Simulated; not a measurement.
# Cu8Ga4, a composed functional: a self-consistent calculation at fixed positions

Program: an electronic-structure code (development build), plane waves with its own PAW datasets. The cell is a slab in vacuum. It was generated, and needn't be a real material.

## Input

Lengths are in Å, energies in eV and positions fractional. Keys for the starting density, mixing and convergence are left out.

```yaml
crystal:
  lattice:
    - [5.014322, 0.0, 0.0]
    - [0.059778, 7.33814, 0.0]
    - [0.0, 0.0, 20.86447785]
  atoms:
    - { symbol: Cu, position: [0.352758, 0.758929, 0.40739098] }
    - { symbol: Cu, position: [0.904166, 0.269007, 0.55507556] }
    - { symbol: Cu, position: [0.66055, 0.017248, 0.47956143] }
    - { symbol: Cu, position: [0.083331, 0.521685, 0.58192158] }
    - { symbol: Cu, position: [0.05322, 0.483994, 0.47364847] }
    - { symbol: Cu, position: [0.627477, 0.031893, 0.59260902] }
    - { symbol: Cu, position: [0.902, 0.71978, 0.43296107] }
    - { symbol: Cu, position: [0.407978, 0.225185, 0.53676342] }
    - { symbol: Ga, position: [0.138451, 0.113508, 0.42143753] }
    - { symbol: Ga, position: [0.572369, 0.619014, 0.53399635] }
    - { symbol: Ga, position: [0.688907, 0.361237, 0.41982033] }
    - { symbol: Ga, position: [0.08648, 0.859322, 0.54518397] }
kpoints:
  mp_grid: { grid: [4, 3, 1], shift: [0.5, 0.0, 0.0] }
magnetization:
  spin_polarized: false
scf:
  occupations: { method: cold, width: 0.28 }
  lower_state_search: "off"
hamiltonian:
  pseudopotentials: { kind: paw }
  xc:
    exchange: { pbe: { weight: 1.0, kappa: 0.856, mu: 0.2738 } }
    correlation: lyp
efield:
  axis: 3
  dipole_correction: true
basis:
  ecutwfc: 420
```

## Result

- Free energy: -68415.8191 eV per cell, -5701.3183 eV per atom (its zero depends on the PAW datasets)
- Energy extrapolated to zero smearing: -68415.7988 eV per cell
- Valence electrons: 204
- k-points at the start of the run: 6
- Spin: not polarised

Electrons near each atom are the smooth valence density's integral over a sphere (radii in Å: Cu 1.40, Ga 1.40). The spheres may overlap, only waves up to 11 Å⁻¹ are summed, and the values aren't ionic charges.

| Atom | Electrons |
|---|---|
| Cu 1 | 18.21 |
| Cu 2 | 18.72 |
| Cu 3 | 18.50 |
| Cu 4 | 18.59 |
| Cu 5 | 18.90 |
| Cu 6 | 18.53 |
| Cu 7 | 18.70 |
| Cu 8 | 18.67 |
| Ga 9 | 11.70 |
| Ga 10 | 11.76 |
| Ga 11 | 11.81 |
| Ga 12 | 11.83 |

Long-wave Fourier components of the smooth valence density, as its integral over the cell times exp(-iG·r), in electrons:

| h k l | d, Å | Re | Im |
|---|---|---|---|
| 0 0 1 | 20.864 | -186 | 0.80 |
| 0 0 2 | 10.432 | 138 | -2.30 |
| 0 1 0 | 7.338 | -1.78 | -4.57 |
| 0 0 3 | 6.955 | -74.1 | 4.77 |
| 0 1 1 | 6.923 | 17.3 | 7.65 |
| 0 1 -1 | 6.923 | -12.7 | 3.67 |
| 0 1 2 | 6.002 | -29.6 | -11.4 |
| 0 1 -2 | 6.002 | 22.7 | -5.41 |
| 0 0 4 | 5.216 | 11.4 | -7.89 |
| 0 1 3 | 5.048 | 35.3 | 14.0 |
| 0 1 -3 | 5.048 | -26.8 | 8.90 |
| 1 0 0 | 5.014 | 16.0 | 10.1 |
| 1 0 1 | 4.875 | -20.0 | -10.1 |
| 1 0 -1 | 4.875 | -10.6 | -9.84 |

This state isn't known to be the ground state.
